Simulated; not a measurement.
# Br6TeCs2, a composed functional: a self-consistent calculation at fixed positions

Program: an electronic-structure code (development build), plane waves with its own PAW datasets. The cell is strained, with displaced atoms. It was generated, and needn't be a real material.

## Input

Lengths are in Å, energies in eV and positions fractional. Keys for the starting density, mixing and convergence are left out.

```yaml
crystal:
  lattice:
    - [0.002109, 5.324511, 5.457392]
    - [5.393185, 0.027965, 5.431536]
    - [5.414382, 5.319852, 0.006769]
  atoms:
    - { symbol: Br, position: [0.755203, 0.24445, 0.262835] }
    - { symbol: Br, position: [0.25908, 0.746398, 0.241817] }
    - { symbol: Br, position: [0.242761, 0.756655, 0.752224] }
    - { symbol: Br, position: [0.774395, 0.207852, 0.757705] }
    - { symbol: Br, position: [0.241558, 0.234272, 0.739003] }
    - { symbol: Br, position: [0.735073, 0.69855, 0.279304] }
    - { symbol: Te, position: [0.00109, 0.998893, 0.021333] }
    - { symbol: Cs, position: [0.229758, 0.300024, 0.21348] }
    - { symbol: Cs, position: [0.736627, 0.779403, 0.757644] }
kpoints:
  mp_grid: { grid: [3, 3, 3], shift: [0.5, 0.5, 0.0] }
magnetization:
  spin_polarized: false
scf:
  occupations: { method: gaussian, width: 0.0126 }
  lower_state_search: "off"
hamiltonian:
  pseudopotentials: { kind: paw }
  xc: { exchange: rpw86, correlation: lyp }
basis:
  ecutwfc: 420
```

## Result

- Free energy: -35384.2037 eV per cell, -3931.5782 eV per atom (its zero depends on the PAW datasets)
- Energy extrapolated to zero smearing: -35384.2037 eV per cell
- Valence electrons: 76
- k-points at the start of the run: 14
- Spin: not polarised

Electrons near each atom are the smooth valence density's integral over a sphere (radii in Å: Br 1.40, Te 1.40, Cs 1.40). The spheres may overlap, only waves up to 11 Å⁻¹ are summed, and the values aren't ionic charges.

| Atom | Electrons |
|---|---|
| Br 1 | 6.07 |
| Br 2 | 6.11 |
| Br 3 | 6.06 |
| Br 4 | 6.10 |
| Br 5 | 6.06 |
| Br 6 | 6.02 |
| Te 7 | 13.92 |
| Cs 8 | 6.66 |
| Cs 9 | 6.66 |

Long-wave Fourier components of the smooth valence density, as the integral over the cell of the density times exp(-iG·r), in electrons:

| h k l | d, Å | Re | Im |
|---|---|---|---|
| 1 1 1 | 6.230 | 11.4 | -1.50 |
| 1 0 0 | 6.227 | 14.6 | -0.05 |
| 0 0 1 | 6.220 | 14.0 | -1.53 |
| 0 1 0 | 6.187 | 13.2 | 0.38 |
| 1 1 0 | 5.441 | 12.0 | -0.81 |
| 0 1 1 | 5.403 | 11.2 | 4.00 |
| 1 0 1 | 5.308 | 11.6 | -3.31 |
| 1 0 -1 | 3.841 | 11.5 | -0.83 |
| 1 2 1 | 3.827 | 11.6 | -5.63 |
| 2 1 1 | 3.811 | 11.6 | -3.27 |
| 1 1 2 | 3.795 | 10.7 | -0.85 |
| 0 1 -1 | 3.788 | 11.3 | -4.17 |
| 1 -1 0 | 3.778 | 11.1 | 3.63 |
| 2 1 0 | 3.279 | 11.1 | 0.28 |

This state isn't known to be the ground state.
